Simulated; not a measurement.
# SrFe2Sn2, PBE: a self-consistent calculation at fixed positions

Program: an electronic-structure code (development build), plane waves with its own PAW datasets. The cell is a known structure type with other elements put in, then strained and with its atoms displaced. It was generated, and needn't be a real material.

## Input

Lengths are in Å, energies in eV and positions fractional. Keys for the starting density, mixing and convergence are left out.

```yaml
crystal:
  lattice:
    - [-2.832598, 2.959111, -0.013703]
    - [0.090902, 3.020474, 6.489385]
    - [2.823363, 2.949774, 0.072961]
  atoms:
    - { symbol: Sr, position: [0.946791, 0.010972, 0.992816] }
    - { symbol: Fe, position: [0.758277, 0.510319, 0.217298] }
    - { symbol: Fe, position: [0.278116, 0.494583, 0.761791] }
    - { symbol: Sn, position: [0.615195, 0.705096, 0.618439] }
    - { symbol: Sn, position: [0.373847, 0.294492, 0.436445] }
kpoints:
  mp_grid: { grid: [5, 3, 5], shift: [0.0, 0.0, 0.5] }
magnetization:
  spin_polarized: false
scf:
  occupations: { method: fermi_dirac, width: 0.0142 }
  lower_state_search: "off"
hamiltonian:
  pseudopotentials: { kind: paw }
  xc: pbe
basis:
  ecutwfc: 420
```

## Result

- Free energy: -24551.5756 eV per cell, -4910.3151 eV per atom (its zero depends on the PAW datasets)
- Energy extrapolated to zero smearing: -24551.5719 eV per cell
- Valence electrons: 70
- k-points at the start of the run: 38
- Spin: not polarised

Electrons near each atom are the smooth valence density's integral over a sphere (radii in Å: Sr 1.40, Fe 1.40, Sn 1.40). The spheres may overlap, only waves up to 11 Å⁻¹ are summed, and the values aren't ionic charges.

| Atom | Electrons |
|---|---|
| Sr 1 | 8.06 |
| Fe 2 | 15.90 |
| Fe 3 | 16.10 |
| Sn 4 | 12.70 |
| Sn 5 | 12.71 |

Long-wave Fourier components of the smooth valence density, as its integral over the cell times exp(-iG·r), in electrons:

| h k l | d, Å | Re | Im |
|---|---|---|---|
| 0 1 0 | 6.457 | -28.3 | -0.12 |
| 0 1 1 | 3.929 | -1.92 | 0.71 |
| 1 0 0 | 3.910 | -10.4 | 1.68 |
| 1 1 0 | 3.892 | -2.98 | 1.23 |
| 0 0 1 | 3.849 | -6.77 | 3.36 |
| 0 2 0 | 3.228 | 13.9 | -1.47 |
| 0 2 1 | 3.014 | 21.6 | -3.15 |
| 1 -1 0 | 2.977 | 20.7 | 2.01 |
| 1 2 0 | 2.954 | 20.9 | 1.35 |
| 1 1 1 | 2.954 | -4.25 | 0.91 |
| 0 1 -1 | 2.909 | 11.9 | 1.94 |
| 1 0 -1 | 2.827 | -2.69 | 8.36 |
| 1 2 1 | 2.707 | 14.7 | 0.72 |
| 1 0 1 | 2.666 | 28.0 | -0.04 |

This state isn't known to be the ground state.
